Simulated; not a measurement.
# N2Ag2O2C2, r2SCAN with spin-orbit coupling: a self-consistent calculation at fixed positions

Program: an electronic-structure code (development build), plane waves with its own PAW datasets. The cell matches entry 2310529 of the Crystallography Open Database, at 0.990 times its volume per atom.

## Input

Lengths are in Å, energies in eV and positions fractional. Keys for the starting density, mixing and convergence are left out.

```yaml
crystal:
  lattice:
    - [5.455059, 0.0, 0.0]
    - [0.0, 6.351112, 0.0]
    - [0.0, 0.0, 3.404802]
  atoms:
    - { symbol: "N", position: [0.7865, 0.25, 0.2211] }
    - { symbol: "N", position: [0.2135, 0.75, 0.7789] }
    - { symbol: Ag, position: [0.0, 0.0, 0.0] }
    - { symbol: Ag, position: [0.0, 0.5, 0.0] }
    - { symbol: O, position: [0.3772, 0.25, 0.4415] }
    - { symbol: O, position: [0.6228, 0.75, 0.5585] }
    - { symbol: C, position: [0.5792, 0.25, 0.3259] }
    - { symbol: C, position: [0.4208, 0.75, 0.6741] }
kpoints:
  mp_grid: { grid: [4, 3, 5], shift: [0.0, 0.0, 0.0] }
magnetization:
  noncollinear: true
  spin_orbit: true
scf:
  occupations: { method: gaussian, width: 0.019 }
hamiltonian:
  pseudopotentials: { kind: paw_fr }
  xc: r2scan
basis:
  ecutwfc: 500
```

## Result

- Free energy: -17599.5393 eV per cell, -2199.9424 eV per atom (its zero depends on the PAW datasets)
- Energy extrapolated to zero smearing: -17599.5393 eV per cell
- Valence electrons: 68
- k-points at the start of the run: 22
- Spin: spinor wavefunctions, with every site's spin moment under 0.01 μB

Electrons near each atom are the smooth valence density's integral over a sphere (radii in Å: N 1.02, Ag 1.40, O 0.95, C 1.06). The spheres may overlap, only waves up to 11 Å⁻¹ are summed, and the values aren't ionic charges.

| Atom | Electrons |
|---|---|
| N 1 | 5.47 |
| N 2 | 5.47 |
| Ag 3 | 18.05 |
| Ag 4 | 18.05 |
| O 5 | 6.04 |
| O 6 | 6.04 |
| C 7 | 5.74 |
| C 8 | 5.74 |

Long-wave Fourier components of the smooth valence density, as its integral over the cell times exp(-iG·r), in electrons:

| h k l | d, Å | Re | Im |
|---|---|---|---|
| 1 0 0 | 5.455 | 21.7 | 0.00 |
| 1 1 0 | 4.138 | 3.51 | 0.00 |
| 1 -1 0 | 4.138 | -3.51 | 0.00 |
| 0 0 1 | 3.405 | 17.7 | 0.00 |
| 0 2 0 | 3.176 | 5.47 | 0.00 |
| 0 1 1 | 3.001 | -13.6 | 0.00 |
| 0 1 -1 | 3.001 | 13.6 | 0.00 |
| 1 0 1 | 2.888 | 38.2 | 0.00 |
| 1 0 -1 | 2.888 | 26.3 | 0.00 |
| 1 2 0 | 2.744 | 31.6 | 0.00 |
| 1 -2 0 | 2.744 | 31.6 | 0.00 |
| 2 0 0 | 2.728 | 19.9 | 0.00 |
| 1 1 1 | 2.629 | 9.03 | 0.00 |
| 1 1 -1 | 2.629 | 2.01 | 0.00 |

This state isn't known to be the ground state.
